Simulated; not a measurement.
# Os2LuSi2, r2SCAN: a self-consistent calculation at fixed positions

Program: an electronic-structure code (development build), plane waves with its own PAW datasets. The cell matches entry 1538244 of the Crystallography Open Database, at 0.970 times its volume per atom.

## Input

Lengths are in Å, energies in eV and positions fractional. Keys for the starting density, mixing and convergence are left out.

```yaml
crystal:
  lattice:
    - [0.0, 4.078644, 0.0]
    - [4.078644, 0.0, 0.0]
    - [2.039322, 2.039322, -4.738997]
  atoms:
    - { symbol: Os, position: [0.75, 0.25, 0.5] }
    - { symbol: Os, position: [0.25, 0.75, 0.5] }
    - { symbol: Lu, position: [0.0, 0.0, 0.0] }
    - { symbol: Si, position: [0.375, 0.375, 0.25] }
    - { symbol: Si, position: [0.625, 0.625, 0.75] }
kpoints:
  mp_grid: { grid: [5, 5, 4], shift: [0.5, 0.5, 0.0] }
magnetization:
  spin_polarized: false
scf:
  occupations: { method: fermi_dirac, width: 0.0156 }
  lower_state_search: "off"
hamiltonian:
  pseudopotentials: { kind: paw }
  xc: r2scan
basis:
  ecutwfc: 500
```

## Result

- Free energy: -38820.7805 eV per cell, -7764.1561 eV per atom (its zero depends on the PAW datasets)
- Energy extrapolated to zero smearing: -38820.7793 eV per cell
- Valence electrons: 65
- k-points at the start of the run: 33
- Spin: not polarised

Electrons near each atom are the smooth valence density's integral over a sphere (radii in Å: Os 1.40, Lu 1.40, Si 1.40). The spheres may overlap, only waves up to 11 Å⁻¹ are summed, and the values aren't ionic charges.

| Atom | Electrons |
|---|---|
| Os 1 | 15.31 |
| Os 2 | 15.31 |
| Lu 3 | 22.86 |
| Si 4 | 4.34 |
| Si 5 | 4.34 |

Long-wave Fourier components of the smooth valence density, as its integral over the cell times exp(-iG·r), in electrons:

| h k l | d, Å | Re | Im |
|---|---|---|---|
| 0 0 1 | 4.739 | -4.37 | 0.00 |
| 0 1 0 | 3.747 | 16.7 | 0.00 |
| 0 1 1 | 3.747 | 16.7 | 0.00 |
| 1 0 0 | 3.747 | 16.7 | 0.00 |
| 1 0 1 | 3.747 | 16.7 | 0.00 |
| 1 1 1 | 2.884 | 1.17 | 0.00 |
| 1 -1 0 | 2.884 | 1.16 | 0.00 |
| 0 1 2 | 2.498 | 16.0 | 0.00 |
| 0 1 -1 | 2.498 | 16.0 | 0.00 |
| 1 0 2 | 2.498 | 16.0 | 0.00 |
| 1 0 -1 | 2.498 | 16.0 | 0.00 |
| 1 1 0 | 2.464 | 29.4 | 0.00 |
| 1 1 2 | 2.464 | 29.4 | 0.00 |
| 1 -1 1 | 2.464 | 29.4 | 0.00 |

This state isn't known to be the ground state.
